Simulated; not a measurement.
# Ge3TmNi, r2SCAN: a self-consistent calculation at fixed positions

Program: an electronic-structure code (development build), plane waves with its own PAW datasets. The system is an isolated atom, molecule or cluster in a periodic box.

## Input

Lengths are in Å, energies in eV and positions fractional. Keys for the starting density, mixing and convergence are left out.

```yaml
crystal:
  lattice:
    - [14.301366, 0.0, 0.0]
    - [0.0, 14.301366, 0.0]
    - [0.0, 0.0, 14.301366]
  atoms:
    - { symbol: Ge, position: [0.551371166, 0.360493174, 0.620764534] }
    - { symbol: Tm, position: [0.5, 0.5, 0.5] }
    - { symbol: Ge, position: [0.323936823, 0.5, 0.587836754] }
    - { symbol: Ge, position: [0.551371166, 0.639506826, 0.620764534] }
    - { symbol: Ni, position: [0.433639683, 0.5, 0.312961764] }
kpoints:
  mp_grid: { grid: [1, 1, 1], shift: [0.0, 0.0, 0.0] }
magnetization:
  spin_polarized: false
scf:
  occupations: { method: gaussian, width: 0.1863 }
  lower_state_search: standard
hamiltonian:
  pseudopotentials: { kind: paw }
  xc: r2scan
basis:
  ecutwfc: 500
```

## Result

- Free energy: -31662.2344 eV per cell, -6332.4469 eV per atom (its zero depends on the PAW datasets)
- Energy extrapolated to zero smearing: -31662.0405 eV per cell
- Valence electrons: 83
- k-points at the start of the run: 1
- Spin: not polarised

Electrons near each atom are the smooth valence density's integral over a sphere (radii in Å: Ge 1.40, Tm 1.40, Ni 1.38). The spheres may overlap, only waves up to 11 Å⁻¹ are summed, and the values aren't ionic charges.

| Atom | Electrons |
|---|---|
| Ge 1 | 12.44 |
| Tm 2 | 20.88 |
| Ge 3 | 12.39 |
| Ge 4 | 12.44 |
| Ni 5 | 16.97 |

Long-wave Fourier components of the smooth valence density, as its integral over the cell times exp(-iG·r), in electrons:

| h k l | d, Å | Re | Im |
|---|---|---|---|
| 0 0 1 | 14.301 | -60.8 | 9.77 |
| 0 1 0 | 14.301 | -71.4 | 0.00 |
| 1 0 0 | 14.301 | -70.8 | -10.8 |
| 0 1 1 | 10.113 | 52.6 | -2.81 |
| 0 1 -1 | 10.113 | 52.6 | 2.81 |
| 1 0 1 | 10.113 | 45.6 | 0.89 |
| 1 0 -1 | 10.113 | 57.9 | 12.9 |
| 1 1 0 | 10.113 | 60.2 | 13.7 |
| 1 -1 0 | 10.113 | 60.2 | 13.7 |
| 1 1 1 | 8.257 | -40.2 | -9.28 |
| 1 1 -1 | 8.257 | -48.2 | -8.53 |
| 1 -1 1 | 8.257 | -40.2 | -9.28 |
| 1 -1 -1 | 8.257 | -48.2 | -8.53 |
| 0 0 2 | 7.151 | 16.3 | -25.3 |

This state isn't known to be the ground state.
